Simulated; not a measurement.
# BaO3H3, revPBE0: a self-consistent calculation at fixed positions

Program: an electronic-structure code (development build), plane waves with its own PAW datasets. The system is an isolated atom, molecule or cluster in a periodic box.

## Input

Lengths are in Å, energies in eV and positions fractional. Keys for the starting density, mixing and convergence are left out.

```yaml
crystal:
  lattice:
    - [16.535852, 0.0, 0.0]
    - [0.0, 16.535852, 0.0]
    - [0.0, 0.0, 16.535852]
  atoms:
    - { symbol: Ba, position: [0.5, 0.5, 0.5] }
    - { symbol: O, position: [0.658554234, 0.5, 0.565136745] }
    - { symbol: H, position: [0.661266188, 0.5, 0.623784351] }
    - { symbol: O, position: [0.420722883, 0.637311995, 0.565136745] }
    - { symbol: H, position: [0.419366906, 0.639660615, 0.623784351] }
    - { symbol: O, position: [0.420722883, 0.362688005, 0.565136745] }
    - { symbol: H, position: [0.419366906, 0.360339385, 0.623784351] }
kpoints:
  mp_grid: { grid: [1, 1, 1], shift: [0, 0, 0] }
magnetization:
  spin_polarized: false
scf:
  occupations: { method: fermi_dirac, width: 0.0147 }
hamiltonian:
  pseudopotentials: { kind: paw }
  xc: revpbe0
total_charge: -1
basis:
  ecutwfc: 420
```

## Result

- Free energy: -7713.6274 eV per cell, -1101.9468 eV per atom (its zero depends on the PAW datasets)
- Valence electrons: 32
- k-points at the start of the run: 1
- Spin: not polarised

Electrons near each atom are the smooth valence density's integral over a sphere (radii in Å: Ba 1.40, O 0.95, H 0.66). The spheres may overlap, only waves up to 11 Å⁻¹ are summed, and the values aren't ionic charges.

| Atom | Electrons |
|---|---|
| Ba 1 | 7.27 |
| O 2 | 5.76 |
| H 3 | 1.06 |
| O 4 | 5.76 |
| H 5 | 1.06 |
| O 6 | 5.76 |
| H 7 | 1.06 |

Long-wave Fourier components of the smooth valence density, as its integral over the cell times exp(-iG·r), in electrons:

| h k l | d, Å | Re | Im |
|---|---|---|---|
| 0 0 1 | 16.536 | -29.1 | 9.82 |
| 0 1 0 | 16.536 | -26.0 | 0.00 |
| 1 0 0 | 16.536 | -26.0 | -0.89 |
| 0 1 1 | 11.693 | 23.7 | -7.41 |
| 0 1 -1 | 11.693 | 23.7 | 7.41 |
| 1 0 1 | 11.693 | 24.1 | -6.62 |
| 1 0 -1 | 11.693 | 23.3 | 8.19 |
| 1 1 0 | 11.693 | 20.8 | -1.64 |
| 1 -1 0 | 11.693 | 20.8 | -1.64 |
| 1 1 1 | 9.547 | -18.4 | 6.78 |
| 1 1 -1 | 9.547 | -19.8 | -3.88 |
| 1 -1 1 | 9.547 | -18.4 | 6.78 |
| 1 -1 -1 | 9.547 | -19.8 | -3.88 |
| 0 0 2 | 8.268 | 21.3 | -16.7 |

This state isn't known to be the ground state.
